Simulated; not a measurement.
# Yb4Mn4Pd4, PBE: a self-consistent calculation at fixed positions

Program: an electronic-structure code (development build), plane waves with its own PAW datasets. The cell is a known structure type with other elements put in, then strained and with its atoms displaced. It was generated, and needn't be a real material.

## Input

Lengths are in Å, energies in eV and positions fractional. Keys for the starting density, mixing and convergence are left out.

```yaml
crystal:
  lattice:
    - [7.216915, 0.084618, -0.175168]
    - [0.049223, 4.230144, 0.040467]
    - [-0.204251, 0.081115, 8.418315]
  atoms:
    - { symbol: Yb, position: [0.027093, 0.222274, 0.604375] }
    - { symbol: Yb, position: [0.468957, 0.732518, 0.164382] }
    - { symbol: Yb, position: [0.560199, 0.219333, 0.852207] }
    - { symbol: Yb, position: [0.952987, 0.749979, 0.321437] }
    - { symbol: Mn, position: [0.129845, 0.292748, 0.068296] }
    - { symbol: Mn, position: [0.390188, 0.749055, 0.558421] }
    - { symbol: Mn, position: [0.645704, 0.241281, 0.425689] }
    - { symbol: Mn, position: [0.843991, 0.784444, 0.91865] }
    - { symbol: Pd, position: [0.259415, 0.246256, 0.368152] }
    - { symbol: Pd, position: [0.234353, 0.719854, 0.877346] }
    - { symbol: Pd, position: [0.771828, 0.262974, 0.118493] }
    - { symbol: Pd, position: [0.71181, 0.745076, 0.627326] }
kpoints:
  mp_grid: { grid: [3, 4, 2], shift: [0.5, 0.5, 0.0] }
magnetization:
  spin_polarized: false
scf:
  occupations: { method: fermi_dirac }
  lower_state_search: "off"
hamiltonian:
  pseudopotentials: { kind: paw }
  xc: pbe
basis:
  ecutwfc: 420
```

## Result

- Free energy: -98662.4952 eV per cell, -8221.8746 eV per atom (its zero depends on the PAW datasets)
- Energy extrapolated to zero smearing: -98661.8413 eV per cell
- Valence electrons: 228
- k-points at the start of the run: 12
- Spin: not polarised

Electrons near each atom are the smooth valence density's integral over a sphere (radii in Å: Yb 1.40, Mn 1.40, Pd 1.40). The spheres may overlap, only waves up to 11 Å⁻¹ are summed, and the values aren't ionic charges.

| Atom | Electrons |
|---|---|
| Yb 1 | 22.05 |
| Yb 2 | 22.00 |
| Yb 3 | 22.08 |
| Yb 4 | 22.04 |
| Mn 5 | 14.14 |
| Mn 6 | 14.19 |
| Mn 7 | 14.16 |
| Mn 8 | 14.18 |
| Pd 9 | 17.31 |
| Pd 10 | 17.17 |
| Pd 11 | 17.36 |
| Pd 12 | 17.36 |

Long-wave Fourier components of the smooth valence density, as its integral over the cell times exp(-iG·r), in electrons:

| h k l | d, Å | Re | Im |
|---|---|---|---|
| 0 0 1 | 8.410 | -1.86 | -8.16 |
| 1 0 0 | 7.209 | -2.26 | 9.67 |
| 1 0 -1 | 5.610 | -5.12 | 8.29 |
| 1 0 1 | 5.346 | -14.4 | -3.74 |
| 0 1 0 | 4.229 | 0.93 | 0.47 |
| 0 0 2 | 4.205 | 9.07 | 0.90 |
| 0 1 1 | 3.809 | -5.25 | 10.8 |
| 0 1 -1 | 3.748 | -5.19 | -3.58 |
| 1 0 -2 | 3.712 | -4.08 | -0.82 |
| 1 1 0 | 3.686 | 1.24 | -0.86 |
| 1 -1 0 | 3.610 | -0.33 | 14.2 |
| 2 0 0 | 3.604 | 5.42 | -5.73 |
| 1 0 2 | 3.557 | 13.8 | -5.85 |
| 1 1 -1 | 3.386 | 15.7 | 12.3 |

This state isn't known to be the ground state.
